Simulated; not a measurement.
# Rh4Zr4, a composed functional: a self-consistent calculation at fixed positions

Program: an electronic-structure code (development build), plane waves with its own PAW datasets. The cell is strained, with displaced atoms. It was generated, and needn't be a real material.

## Input

Lengths are in Å, energies in eV and positions fractional. Keys for the starting density, mixing and convergence are left out.

```yaml
crystal:
  lattice:
    - [3.109419, -0.094388, -3.426786]
    - [-0.088646, 6.443587, 0.10013]
    - [3.103197, 0.005742, 3.420564]
  atoms:
    - { symbol: Rh, position: [0.959042, 0.036707, 0.937034] }
    - { symbol: Rh, position: [0.989766, 0.499858, 0.99557] }
    - { symbol: Rh, position: [0.487989, 0.02937, 0.555979] }
    - { symbol: Rh, position: [0.525532, 0.51476, 0.515943] }
    - { symbol: Zr, position: [0.980055, 0.195468, 0.44541] }
    - { symbol: Zr, position: [0.035111, 0.79007, 0.517155] }
    - { symbol: Zr, position: [0.471917, 0.244324, 0.016422] }
    - { symbol: Zr, position: [0.492254, 0.755572, 0.038604] }
kpoints:
  mp_grid: { grid: [4, 3, 4], shift: [0.0, 0.0, 0.0] }
magnetization:
  spin_polarized: false
scf:
  occupations: { method: tetrahedron }
  lower_state_search: "off"
hamiltonian:
  pseudopotentials: { kind: paw }
  xc: { exchange: { rpw86: 0.89, rpbe: 0.11 }, correlation: lyp }
basis:
  ecutwfc: 420
```

## Result

- Free energy: -42633.8809 eV per cell, -5329.2351 eV per atom (its zero depends on the PAW datasets)
- Valence electrons: 116
- k-points at the start of the run: 26
- Spin: not polarised

Electrons near each atom are the smooth valence density's integral over a sphere (radii in Å: Rh 1.40, Zr 1.40). The spheres may overlap, only waves up to 11 Å⁻¹ are summed, and the values aren't ionic charges.

| Atom | Electrons |
|---|---|
| Rh 1 | 16.77 |
| Rh 2 | 16.32 |
| Rh 3 | 16.75 |
| Rh 4 | 16.32 |
| Zr 5 | 10.54 |
| Zr 6 | 10.35 |
| Zr 7 | 10.31 |
| Zr 8 | 10.15 |

Long-wave Fourier components of the smooth valence density, as its integral over the cell times exp(-iG·r), in electrons:

| h k l | d, Å | Re | Im |
|---|---|---|---|
| 0 1 0 | 6.439 | 5.98 | -4.62 |
| 1 0 0 | 4.603 | -0.34 | 2.83 |
| 0 0 1 | 4.597 | 0.03 | 6.94 |
| 1 -1 0 | 3.819 | 1.24 | 0.90 |
| 0 1 -1 | 3.742 | -3.76 | -9.03 |
| 0 1 1 | 3.740 | -4.45 | 4.22 |
| 1 1 0 | 3.674 | 4.90 | -2.42 |
| 1 0 -1 | 3.422 | 19.7 | 1.41 |
| 0 2 0 | 3.220 | 20.0 | -12.3 |
| 1 0 1 | 3.105 | 17.6 | 1.83 |
| 1 -1 -1 | 3.061 | -6.59 | 7.26 |
| 1 1 -1 | 2.985 | -4.10 | 0.25 |
| 1 -1 1 | 2.828 | -1.39 | 7.66 |
| 1 1 1 | 2.767 | -9.89 | 1.57 |

This state isn't known to be the ground state.
